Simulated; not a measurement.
# P4W2, r2SCAN: a self-consistent calculation at fixed positions

Program: an electronic-structure code (development build), plane waves with its own PAW datasets. The cell is strained, with displaced atoms. It was generated, and needn't be a real material.

## Input

Lengths are in Å, energies in eV and positions fractional. Keys for the starting density, mixing and convergence are left out.

```yaml
crystal:
  lattice:
    - [-0.032446, 3.228649, -0.038623]
    - [4.181265, -1.657852, 0.004969]
    - [-0.571158, 1.699679, -6.433172]
  atoms:
    - { symbol: P, position: [0.14419, 0.248753, 0.974064] }
    - { symbol: P, position: [0.897789, 0.756375, 0.007981] }
    - { symbol: P, position: [0.605206, 0.805793, 0.603104] }
    - { symbol: P, position: [0.408541, 0.197613, 0.39751] }
    - { symbol: W, position: [0.846452, 0.379628, 0.713574] }
    - { symbol: W, position: [0.144541, 0.581349, 0.292231] }
kpoints:
  mp_grid: { grid: [6, 4, 3], shift: [0.5, 0.0, 0.5] }
magnetization:
  spin_polarized: false
scf:
  occupations: { method: fermi_dirac }
  lower_state_search: "off"
hamiltonian:
  pseudopotentials: { kind: paw }
  xc: r2scan
basis:
  ecutwfc: 500
```

## Result

- Free energy: -23833.0445 eV per cell, -3972.1741 eV per atom (its zero depends on the PAW datasets)
- Energy extrapolated to zero smearing: -23833.0220 eV per cell
- Valence electrons: 48
- k-points at the start of the run: 36
- Spin: not polarised

Electrons near each atom are the smooth valence density's integral over a sphere (radii in Å: P 1.39, W 1.40). The spheres may overlap, only waves up to 11 Å⁻¹ are summed, and the values aren't ionic charges.

| Atom | Electrons |
|---|---|
| P 1 | 5.31 |
| P 2 | 5.11 |
| P 3 | 4.91 |
| P 4 | 5.02 |
| W 5 | 12.93 |
| W 6 | 12.81 |

Long-wave Fourier components of the smooth valence density, as its integral over the cell times exp(-iG·r), in electrons:

| h k l | d, Å | Re | Im |
|---|---|---|---|
| 0 0 1 | 6.414 | -4.31 | 0.56 |
| 0 1 0 | 4.150 | -13.6 | -2.00 |
| 0 1 -1 | 3.623 | -5.52 | -0.92 |
| 0 1 1 | 3.361 | 9.60 | 1.38 |
| 0 0 2 | 3.207 | -9.00 | 0.98 |
| 1 -1 1 | 2.982 | 7.12 | -0.92 |
| 1 0 0 | 2.916 | 8.21 | 0.06 |
| 1 -1 0 | 2.912 | -10.3 | 0.98 |
| 1 0 1 | 2.907 | -9.63 | -0.38 |
| 0 1 -2 | 2.645 | 9.64 | 2.08 |
| 1 -1 2 | 2.535 | 11.8 | -1.16 |
| 1 0 -1 | 2.458 | 10.5 | 0.00 |
| 0 1 2 | 2.442 | 7.26 | 0.43 |
| 1 0 2 | 2.442 | 0.65 | -0.07 |

This state isn't known to be the ground state.
